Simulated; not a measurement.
# O8Na4S4, PBE: a self-consistent calculation at fixed positions

Program: an electronic-structure code (development build), plane waves with its own PAW datasets. The cell is strained, with displaced atoms. It was generated, and needn't be a real material.

## Input

Lengths are in Å, energies in eV and positions fractional. Keys for the starting density, mixing and convergence are left out.

```yaml
crystal:
  lattice:
    - [6.43888, -0.063991, 0.002801]
    - [-0.06554, 6.649769, 0.140423]
    - [3.179618, 0.091134, 5.69693]
  atoms:
    - { symbol: O, position: [0.46186, 0.180839, 0.882662] }
    - { symbol: O, position: [0.041703, 0.205373, 0.612247] }
    - { symbol: O, position: [0.52029, 0.775089, 0.13451] }
    - { symbol: O, position: [0.956487, 0.784882, 0.371551] }
    - { symbol: Na, position: [0.314096, 0.874592, 0.967742] }
    - { symbol: Na, position: [0.225646, 0.81352, 0.52395] }
    - { symbol: Na, position: [0.697427, 0.159583, 0.0509] }
    - { symbol: Na, position: [0.785033, 0.148599, 0.450102] }
    - { symbol: O, position: [0.025216, 0.229266, 0.067631] }
    - { symbol: O, position: [0.475202, 0.252535, 0.434261] }
    - { symbol: O, position: [0.968586, 0.765527, 0.940175] }
    - { symbol: O, position: [0.510233, 0.754166, 0.562247] }
    - { symbol: S, position: [0.247766, 0.344923, 0.928342] }
    - { symbol: S, position: [0.232264, 0.337688, 0.561585] }
    - { symbol: S, position: [0.729458, 0.675553, 0.106876] }
    - { symbol: S, position: [0.747728, 0.667081, 0.437045] }
kpoints:
  mp_grid: { grid: [3, 3, 3], shift: [0.0, 0.5, 0.0] }
magnetization:
  spin_polarized: false
scf:
  occupations: { method: cold, width: 0.0467 }
  lower_state_search: "off"
hamiltonian:
  pseudopotentials: { kind: paw }
  xc: pbe
basis:
  ecutwfc: 420
```

## Result

- Free energy: -14093.2894 eV per cell, -880.8306 eV per atom (its zero depends on the PAW datasets)
- Energy extrapolated to zero smearing: -14093.2894 eV per cell
- Valence electrons: 108
- k-points at the start of the run: 14
- Spin: not polarised

Electrons near each atom are the smooth valence density's integral over a sphere (radii in Å: O 0.95, Na 1.40, S 1.32). The spheres may overlap, only waves up to 11 Å⁻¹ are summed, and the values aren't ionic charges.

| Atom | Electrons |
|---|---|
| O 1 | 5.70 |
| O 2 | 6.03 |
| O 3 | 5.98 |
| O 4 | 6.02 |
| Na 5 | 8.45 |
| Na 6 | 8.50 |
| Na 7 | 8.39 |
| Na 8 | 8.39 |
| O 9 | 5.97 |
| O 10 | 5.91 |
| O 11 | 5.91 |
| O 12 | 5.96 |
| S 13 | 6.93 |
| S 14 | 7.99 |
| S 15 | 7.93 |
| S 16 | 8.15 |

Long-wave Fourier components of the smooth valence density, as the integral over the cell of the density times exp(-iG·r), in electrons:

| h k l | d, Å | Re | Im |
|---|---|---|---|
| 0 1 0 | 6.644 | 15.6 | 0.81 |
| 0 0 1 | 5.692 | -1.00 | -4.24 |
| 1 0 0 | 5.618 | -3.27 | -0.74 |
| 1 0 1 | 5.590 | 13.5 | 0.36 |
| 0 1 1 | 4.417 | 9.63 | -1.83 |
| 1 -1 0 | 4.373 | -4.59 | 1.96 |
| 1 1 1 | 4.286 | -7.02 | -3.90 |
| 1 -1 1 | 4.269 | -4.68 | -3.46 |
| 0 1 -1 | 4.234 | -2.22 | -1.88 |
| 1 1 0 | 4.212 | 2.30 | -1.24 |
| 0 2 0 | 3.322 | -49.4 | -3.23 |
| 1 0 -1 | 3.277 | -17.1 | -0.03 |
| 1 0 2 | 3.260 | -1.13 | -2.57 |
| 2 0 1 | 3.219 | 2.13 | 1.75 |

This state isn't known to be the ground state.
